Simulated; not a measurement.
# Sc6Sb2Fe, a composed functional: a self-consistent calculation at fixed positions

Program: an electronic-structure code (development build), plane waves with its own PAW datasets. The cell is a known structure type with other elements put in, at an estimated volume. It was generated, and needn't be a real material.

## Input

Lengths are in Å, energies in eV and positions fractional. Keys for the starting density, mixing and convergence are left out.

```yaml
crystal:
  lattice:
    - [7.592289, 0.0, 0.0]
    - [-3.796145, 6.575117, 0.0]
    - [0.0, 0.0, 3.910803]
  atoms:
    - { symbol: Sc, position: [0.608, 0.0, 0.5] }
    - { symbol: Sc, position: [0.392, 0.392, 0.5] }
    - { symbol: Sc, position: [0.0, 0.608, 0.5] }
    - { symbol: Sb, position: [0.3333, 0.6667, 0.0] }
    - { symbol: Sb, position: [0.6667, 0.3333, 0.0] }
    - { symbol: Sc, position: [0.236, 0.0, 0.0] }
    - { symbol: Sc, position: [0.764, 0.764, 0.0] }
    - { symbol: Sc, position: [0.0, 0.236, 0.0] }
    - { symbol: Fe, position: [0.0, 0.0, 0.5] }
kpoints:
  mp_grid: { grid: [3, 3, 5], shift: [0.0, 0.0, 0.5] }
magnetization:
  spin_polarized: false
scf:
  occupations: { method: fermi_dirac }
  lower_state_search: "off"
hamiltonian:
  pseudopotentials: { kind: paw }
  xc: { exchange: r2scan, correlation: pbesol }
basis:
  ecutwfc: 500
```

## Result

- Free energy: -30376.1731 eV per cell, -3375.1303 eV per atom (its zero depends on the PAW datasets)
- Energy extrapolated to zero smearing: -30376.0376 eV per cell
- Valence electrons: 112
- k-points at the start of the run: 12
- Spin: not polarised

Electrons near each atom are the smooth valence density's integral over a sphere (radii in Å: Sc 1.40, Sb 1.40, Fe 1.40). The spheres may overlap, only waves up to 11 Å⁻¹ are summed, and the values aren't ionic charges.

| Atom | Electrons |
|---|---|
| Sc 1 | 9.43 |
| Sc 2 | 9.43 |
| Sc 3 | 9.43 |
| Sb 4 | 13.40 |
| Sb 5 | 13.40 |
| Sc 6 | 9.58 |
| Sc 7 | 9.58 |
| Sc 8 | 9.58 |
| Fe 9 | 15.77 |

Long-wave Fourier components of the smooth valence density, as its integral over the cell times exp(-iG·r), in electrons:

| h k l | d, Å | Re | Im |
|---|---|---|---|
| 0 1 0 | 6.575 | 7.69 | 0.00 |
| 1 0 0 | 6.575 | 7.69 | 0.00 |
| 1 -1 0 | 6.575 | 7.68 | 0.00 |
| 0 0 1 | 3.911 | 8.42 | 0.00 |
| 1 1 0 | 3.796 | 18.0 | 3.08 |
| 1 -2 0 | 3.796 | 18.0 | 3.08 |
| 2 -1 0 | 3.796 | 18.0 | -3.08 |
| 0 1 1 | 3.361 | -10.1 | 0.00 |
| 0 1 -1 | 3.361 | -10.1 | 0.00 |
| 1 0 1 | 3.361 | -10.1 | 0.00 |
| 1 0 -1 | 3.361 | -10.1 | 0.00 |
| 1 -1 1 | 3.361 | -10.1 | 0.00 |
| 1 -1 -1 | 3.361 | -10.1 | 0.00 |
| 0 2 0 | 3.288 | 5.38 | 0.00 |

This state isn't known to be the ground state.
